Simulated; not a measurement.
# Cs2La2TiFeO8, a composed functional: a self-consistent calculation at fixed positions

Program: an electronic-structure code (development build), plane waves with its own PAW datasets. The cell is a crystal's, with a point defect. It was generated, and needn't be a real material.

## Input

Lengths are in Å, energies in eV and positions fractional. Keys for the starting density, mixing and convergence are left out.

```yaml
crystal:
  lattice:
    - [3.995704, 0.000551, -0.019916]
    - [0.000551, 4.002166, -0.004185]
    - [-0.069831, -0.014674, 13.957229]
  atoms:
    - { symbol: Cs, position: [0.276362, 0.265364, 0.58482] }
    - { symbol: Cs, position: [0.761486, 0.795329, 0.40743] }
    - { symbol: La, position: [0.18337, 0.266479, 0.905962] }
    - { symbol: La, position: [0.754845, 0.726454, 0.092203] }
    - { symbol: Ti, position: [0.688666, 0.778944, 0.741434] }
    - { symbol: Fe, position: [0.248406, 0.225702, 0.253655] }
    - { symbol: O, position: [0.755975, 0.250083, 0.758305] }
    - { symbol: O, position: [0.252341, 0.74895, 0.770184] }
    - { symbol: O, position: [0.26434, 0.747381, 0.231364] }
    - { symbol: O, position: [0.751589, 0.252321, 0.221007] }
    - { symbol: O, position: [0.229394, 0.254246, 0.382896] }
    - { symbol: O, position: [0.750503, 0.781548, 0.595487] }
    - { symbol: O, position: [0.248885, 0.240248, 0.059679] }
    - { symbol: O, position: [0.730526, 0.697305, 0.920755] }
kpoints:
  mp_grid: { grid: [5, 5, 2], shift: [0.0, 0.5, 0.5] }
magnetization:
  spin_polarized: false
scf:
  occupations: { method: fermi_dirac }
  lower_state_search: "off"
hamiltonian:
  pseudopotentials: { kind: paw }
  xc: { exchange: { pbe: 0.57, slater: 0.43 }, correlation: vwn5 }
basis:
  ecutwfc: 420
```

## Result

- Free energy: -35205.9009 eV per cell, -2514.7072 eV per atom (its zero depends on the PAW datasets)
- Energy extrapolated to zero smearing: -35205.7582 eV per cell
- Valence electrons: 116
- k-points at the start of the run: 25
- Spin: not polarised

Electrons near each atom are the smooth valence density's integral over a sphere (radii in Å: Cs 1.40, La 1.40, Ti 1.40, Fe 1.40, O 0.95). The spheres may overlap, only waves up to 11 Å⁻¹ are summed, and the values aren't ionic charges.

| Atom | Electrons |
|---|---|
| Cs 1 | 6.79 |
| Cs 2 | 6.79 |
| La 3 | 8.26 |
| La 4 | 8.11 |
| Ti 5 | 11.58 |
| Fe 6 | 16.07 |
| O 7 | 5.67 |
| O 8 | 5.70 |
| O 9 | 5.57 |
| O 10 | 5.57 |
| O 11 | 5.56 |
| O 12 | 5.59 |
| O 13 | 5.64 |
| O 14 | 5.61 |

Long-wave Fourier components of the smooth valence density, as its integral over the cell times exp(-iG·r), in electrons:

| h k l | d, Å | Re | Im |
|---|---|---|---|
| 0 0 1 | 13.957 | 6.06 | -4.19 |
| 0 0 2 | 6.978 | -24.5 | -0.18 |
| 0 0 3 | 4.652 | 0.75 | 5.25 |
| 0 1 0 | 4.002 | 2.19 | -4.72 |
| 1 0 0 | 3.996 | -1.17 | -4.15 |
| 1 0 -1 | 3.851 | 21.9 | 2.37 |
| 0 1 -1 | 3.849 | 16.3 | 0.50 |
| 0 1 1 | 3.845 | -24.2 | -2.11 |
| 1 0 1 | 3.831 | -18.8 | -3.39 |
| 0 0 4 | 3.489 | 15.0 | -0.79 |
| 1 0 -2 | 3.482 | -3.00 | 2.07 |
| 0 1 -2 | 3.475 | -8.16 | 5.15 |
| 0 1 2 | 3.469 | 0.77 | 2.93 |
| 1 0 2 | 3.453 | 10.0 | 8.12 |

This state isn't known to be the ground state.
